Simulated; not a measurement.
# FePd3B, RPBE with spin-orbit coupling: a self-consistent calculation at fixed positions

Program: an electronic-structure code (development build), plane waves with its own PAW datasets. The cell is a known structure type with other elements put in, at an estimated volume. It was generated, and needn't be a real material.

## Input

Lengths are in Å, energies in eV and positions fractional. Keys for the starting density, mixing and convergence are left out.

```yaml
crystal:
  lattice:
    - [3.841852, 0.0, 0.0]
    - [0.0, 3.841852, 0.0]
    - [0.0, 0.0, 3.841852]
  atoms:
    - { symbol: Fe, position: [0.0, 0.0, 0.0] }
    - { symbol: Pd, position: [0.0, 0.5, 0.5] }
    - { symbol: Pd, position: [0.5, 0.0, 0.5] }
    - { symbol: Pd, position: [0.5, 0.5, 0.0] }
    - { symbol: B, position: [0.5, 0.5, 0.5] }
kpoints:
  mp_grid: { grid: [5, 5, 5], shift: [0.0, 0.0, 0.0] }
magnetization:
  noncollinear: true
  spin_orbit: true
scf:
  occupations: { method: fermi_dirac }
hamiltonian:
  pseudopotentials: { kind: paw_fr }
  xc: rpbe
basis:
  ecutwfc: 420
```

## Result

- Free energy: -25586.5394 eV per cell, -5117.3079 eV per atom (its zero depends on the PAW datasets)
- Energy extrapolated to zero smearing: -25586.4023 eV per cell
- Valence electrons: 73
- k-points at the start of the run: 10
- Spin: spinor wavefunctions, with every site's spin moment under 0.01 μB

Electrons near each atom are the smooth valence density's integral over a sphere (radii in Å: Fe 1.40, Pd 1.40, B 1.15). The spheres may overlap, only waves up to 11 Å⁻¹ are summed, and the values aren't ionic charges.

| Atom | Electrons |
|---|---|
| Fe 1 | 15.62 |
| Pd 2 | 18.04 |
| Pd 3 | 18.04 |
| Pd 4 | 18.04 |
| B 5 | 4.48 |

Long-wave Fourier components of the smooth valence density, as its integral over the cell times exp(-iG·r), in electrons:

| h k l | d, Å | Re | Im |
|---|---|---|---|
| 0 0 1 | 3.842 | -2.58 | 0.00 |
| 0 1 0 | 3.842 | -2.58 | 0.00 |
| 1 0 0 | 3.842 | -2.58 | 0.00 |
| 0 1 1 | 2.717 | 1.26 | 0.00 |
| 0 1 -1 | 2.717 | 1.26 | 0.00 |
| 1 0 1 | 2.717 | 1.26 | 0.00 |
| 1 0 -1 | 2.717 | 1.26 | 0.00 |
| 1 1 0 | 2.717 | 1.26 | 0.00 |
| 1 -1 0 | 2.717 | 1.26 | 0.00 |
| 1 1 1 | 2.218 | 34.0 | 0.00 |
| 1 1 -1 | 2.218 | 34.0 | 0.00 |
| 1 -1 1 | 2.218 | 34.0 | 0.00 |
| 1 -1 -1 | 2.218 | 34.0 | 0.00 |
| 0 0 2 | 1.921 | 29.3 | 0.00 |

A later search on this cell and these settings reached a lower state, so the state above isn't the ground state.
